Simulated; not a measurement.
# CuTm, r2SCAN0: a self-consistent calculation at fixed positions

Program: an electronic-structure code (development build), plane waves with its own PAW datasets. The cell is a known structure type with other elements put in, at an estimated volume. It was generated, and needn't be a real material.

## Input

Lengths are in Å, energies in eV and positions fractional. Keys for the starting density, mixing and convergence are left out.

```yaml
crystal:
  lattice:
    - [3.368479, 0.0, 0.0]
    - [0.0, 3.368479, 0.0]
    - [0.0, 0.0, 3.408429]
  atoms:
    - { symbol: Cu, position: [0.0, 0.0, 0.0] }
    - { symbol: Tm, position: [0.5, 0.5, 0.5] }
kpoints:
  mp_grid: { grid: [3, 3, 3], shift: [0, 0, 0] }
magnetization:
  spin_polarized: false
scf:
  occupations: { method: fermi_dirac }
hamiltonian:
  pseudopotentials: { kind: paw }
  xc: r2scan0
basis:
  ecutwfc: 500
```

## Result

The hybrid ran on the mesh above. Its free energy and density were then corrected to a 5×5×5 mesh, by adding the change that an r2SCAN run showed between the two meshes.

- Free energy: -19544.8660 eV per cell, -9772.4330 eV per atom (its zero depends on the PAW datasets)
- Valence electrons: 42
- Spin: not polarised

Electrons near each atom are the smooth valence density's integral over a sphere (radii in Å: Cu 1.40, Tm 1.40). The spheres may overlap, only waves up to 11 Å⁻¹ are summed, and the values aren't ionic charges.

| Atom | Electrons |
|---|---|
| Cu 1 | 18.60 |
| Tm 2 | 20.75 |

Long-wave Fourier components of the smooth valence density, as its integral over the cell times exp(-iG·r), in electrons:

| h k l | d, Å | Re | Im |
|---|---|---|---|
| 0 0 1 | 3.408 | -1.29 | 0.00 |
| 0 1 0 | 3.369 | -1.25 | 0.00 |
| 1 0 0 | 3.369 | -1.13 | 0.00 |
| 0 1 1 | 2.396 | 26.3 | 0.00 |
| 0 1 -1 | 2.396 | 26.3 | 0.00 |
| 1 0 1 | 2.396 | 26.4 | 0.00 |
| 1 0 -1 | 2.396 | 26.4 | 0.00 |
| 1 1 0 | 2.382 | 26.3 | 0.00 |
| 1 -1 0 | 2.382 | 26.3 | 0.00 |
| 1 1 1 | 1.952 | -0.17 | 0.00 |
| 1 1 -1 | 1.952 | -0.17 | 0.00 |
| 1 -1 1 | 1.952 | -0.17 | 0.00 |
| 1 -1 -1 | 1.952 | -0.17 | 0.00 |
| 0 0 2 | 1.704 | 19.5 | 0.00 |

A later search on this cell and these settings reached a state 119 meV per atom lower, so the state above isn't the ground state.
